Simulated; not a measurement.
# S4Yb2Na2, PBE: a self-consistent calculation at fixed positions

Program: an electronic-structure code (development build), plane waves with its own PAW datasets. The cell matches entry 1537918 of the Crystallography Open Database, at 1.011 times its volume per atom.

## Input

Lengths are in Å, energies in eV and positions fractional. Keys for the starting density, mixing and convergence are left out.

```yaml
crystal:
  lattice:
    - [1.96197553, -1.13274733, 13.380914]
    - [-1.96197553, 1.13274733, 6.690457]
    - [1.96197553, 3.39824198, 0.0]
  atoms:
    - { symbol: S, position: [0.26, 0.26, 0.0], spin: 0.0 }
    - { symbol: S, position: [0.76, 0.26, 0.5], spin: 0.0 }
    - { symbol: S, position: [0.24, 0.74, 0.5], spin: 0.0 }
    - { symbol: S, position: [0.74, 0.74, 0.0], spin: 0.0 }
    - { symbol: Yb, position: [0.0, 0.0, 0.0], spin: 1.0 }
    - { symbol: Yb, position: [0.5, 0.0, 0.5], spin: 1.0 }
    - { symbol: Na, position: [0.0, 0.5, 0.5], spin: 0.0 }
    - { symbol: Na, position: [0.5, 0.5, 0.0], spin: 0.0 }
kpoints:
  mp_grid: { grid: [3, 5, 5], shift: [0.0, 0.5, 0.5] }
magnetization:
  spin_polarized: true
scf:
  occupations: { method: fermi_dirac }
hamiltonian:
  pseudopotentials: { kind: paw }
  xc: pbe
basis:
  ecutwfc: 420
```

## Result

- Free energy: -34183.8300 eV per cell, -4272.9787 eV per atom (its zero depends on the PAW datasets)
- Energy extrapolated to zero smearing: -34183.6505 eV per cell
- Valence electrons: 90
- k-points at the start of the run: 24
- Spin: collinear
- Total spin moment of the cell: about 1.3 μB

Electrons near each atom are the smooth valence density's integral over a sphere (radii in Å: S 1.32, Yb 1.40, Na 1.40). The spheres may overlap, only waves up to 11 Å⁻¹ are summed, and the values aren't ionic charges. The spin moments are the program's own, from other spheres that don't overlap.

| Atom | Electrons | Spin moment, μB |
|---|---|---|
| S 1 | 5.38 | 0.06 |
| S 2 | 5.38 | 0.06 |
| S 3 | 5.38 | 0.06 |
| S 4 | 5.38 | 0.06 |
| Yb 5 | 22.03 | 0.48 |
| Yb 6 | 22.03 | 0.48 |
| Na 7 | 8.24 | 0.00 |
| Na 8 | 8.24 | 0.00 |

Long-wave Fourier components of the smooth valence density, as the integral over the cell of the density times exp(-iG·r), in electrons:

| h k l | d, Å | Re | Im |
|---|---|---|---|
| 2 1 0 | 6.691 | 30.9 | 0.00 |
| 1 0 1 | 3.351 | 20.0 | 0.00 |
| 1 0 -1 | 3.351 | 20.0 | 0.00 |
| 0 1 0 | 3.351 | 20.0 | 0.00 |
| 4 2 0 | 3.345 | 36.8 | 0.00 |
| 1 1 1 | 3.219 | 35.8 | 0.00 |
| 1 1 -1 | 3.219 | 35.8 | 0.00 |
| 2 0 0 | 3.219 | 35.8 | 0.00 |
| 3 1 1 | 2.814 | 53.6 | 0.00 |
| 3 1 -1 | 2.814 | 53.6 | 0.00 |
| 2 2 0 | 2.814 | 53.6 | 0.00 |
| 3 2 -1 | 2.594 | 14.8 | 0.00 |
| 3 2 1 | 2.594 | 14.8 | 0.00 |
| 4 1 0 | 2.594 | 14.8 | 0.00 |

This state isn't known to be the ground state.
